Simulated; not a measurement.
# O8B4Li4, r2SCAN: a self-consistent calculation at fixed positions

Program: an electronic-structure code (development build), plane waves with its own PAW datasets. The cell is a crystal's, with a point defect. It was generated, and needn't be a real material. It carries a charge of +1 e.

## Input

Lengths are in Å, energies in eV and positions fractional. Keys for the starting density, mixing and convergence are left out.

```yaml
crystal:
  lattice:
    - [6.055258, 0.03366, -0.004387]
    - [0.025069, 4.411128, -0.055056]
    - [-2.84397, -0.089721, 6.067222]
  atoms:
    - { symbol: O, position: [0.073652, 0.365159, 0.250088] }
    - { symbol: O, position: [0.930049, 0.854782, 0.243925] }
    - { symbol: B, position: [0.892002, 0.650675, 0.723694] }
    - { symbol: O, position: [0.088425, 0.137155, 0.762025] }
    - { symbol: B, position: [0.108707, 0.662779, 0.262469] }
    - { symbol: B, position: [0.872802, 0.162914, 0.223079] }
    - { symbol: B, position: [0.882339, 0.333969, 0.725409] }
    - { symbol: O, position: [0.115405, 0.833859, 0.779061] }
    - { symbol: O, position: [0.364336, 0.774069, 0.32174] }
    - { symbol: O, position: [0.637451, 0.257559, 0.162401] }
    - { symbol: O, position: [0.647024, 0.234005, 0.679628] }
    - { symbol: O, position: [0.349655, 0.72917, 0.799671] }
    - { symbol: Li, position: [0.435946, 0.205376, 0.344268] }
    - { symbol: Li, position: [0.573747, 0.730469, 0.148597] }
    - { symbol: Li, position: [0.56567, 0.795949, 0.64491] }
    - { symbol: Li, position: [0.438078, 0.297946, 0.822913] }
kpoints:
  mp_grid: { grid: [4, 4, 3], shift: [0.5, 0.0, 0.5] }
magnetization:
  spin_polarized: false
scf:
  occupations: { method: fermi_dirac }
  lower_state_search: "off"
hamiltonian:
  pseudopotentials: { kind: paw }
  xc: r2scan
total_charge: 1
basis:
  ecutwfc: 500
```

## Result

- Free energy: -6000.9044 eV per cell, -375.0565 eV per atom (its zero depends on the PAW datasets)
- Energy extrapolated to zero smearing: -6000.8526 eV per cell
- Valence electrons: 71
- k-points at the start of the run: 24
- Spin: not polarised

Electrons near each atom are the smooth valence density's integral over a sphere (radii in Å: O 0.95, B 1.15, Li 1.40). The spheres may overlap, only waves up to 11 Å⁻¹ are summed, and the values aren't ionic charges.

| Atom | Electrons |
|---|---|
| O 1 | 6.04 |
| O 2 | 6.09 |
| B 3 | 3.46 |
| O 4 | 5.96 |
| B 5 | 5.19 |
| B 6 | 4.87 |
| B 7 | 4.53 |
| O 8 | 6.01 |
| O 9 | 5.75 |
| O 10 | 5.85 |
| O 11 | 5.78 |
| O 12 | 5.66 |
| Li 13 | 3.20 |
| Li 14 | 3.07 |
| Li 15 | 3.52 |
| Li 16 | 3.35 |

Long-wave Fourier components of the smooth valence density, as the integral over the cell of the density times exp(-iG·r), in electrons:

| h k l | d, Å | Re | Im |
|---|---|---|---|
| 0 0 1 | 6.064 | 0.51 | 0.12 |
| 1 0 0 | 5.481 | 2.11 | -3.21 |
| 1 0 -1 | 5.352 | -2.29 | 1.20 |
| 0 1 0 | 4.410 | 4.08 | 0.43 |
| 0 1 -1 | 3.609 | -1.01 | -3.53 |
| 0 1 1 | 3.525 | -0.39 | 2.00 |
| 1 1 -1 | 3.440 | -3.05 | -5.85 |
| 1 -1 0 | 3.436 | -8.86 | -0.56 |
| 1 1 0 | 3.435 | 13.0 | 0.04 |
| 1 0 1 | 3.409 | 4.63 | -0.76 |
| 1 -1 -1 | 3.368 | -3.18 | -1.71 |
| 1 0 -2 | 3.316 | -26.2 | 2.87 |
| 0 0 2 | 3.032 | -36.3 | -1.17 |
| 2 0 -1 | 3.026 | -5.25 | 1.58 |

This state isn't known to be the ground state.
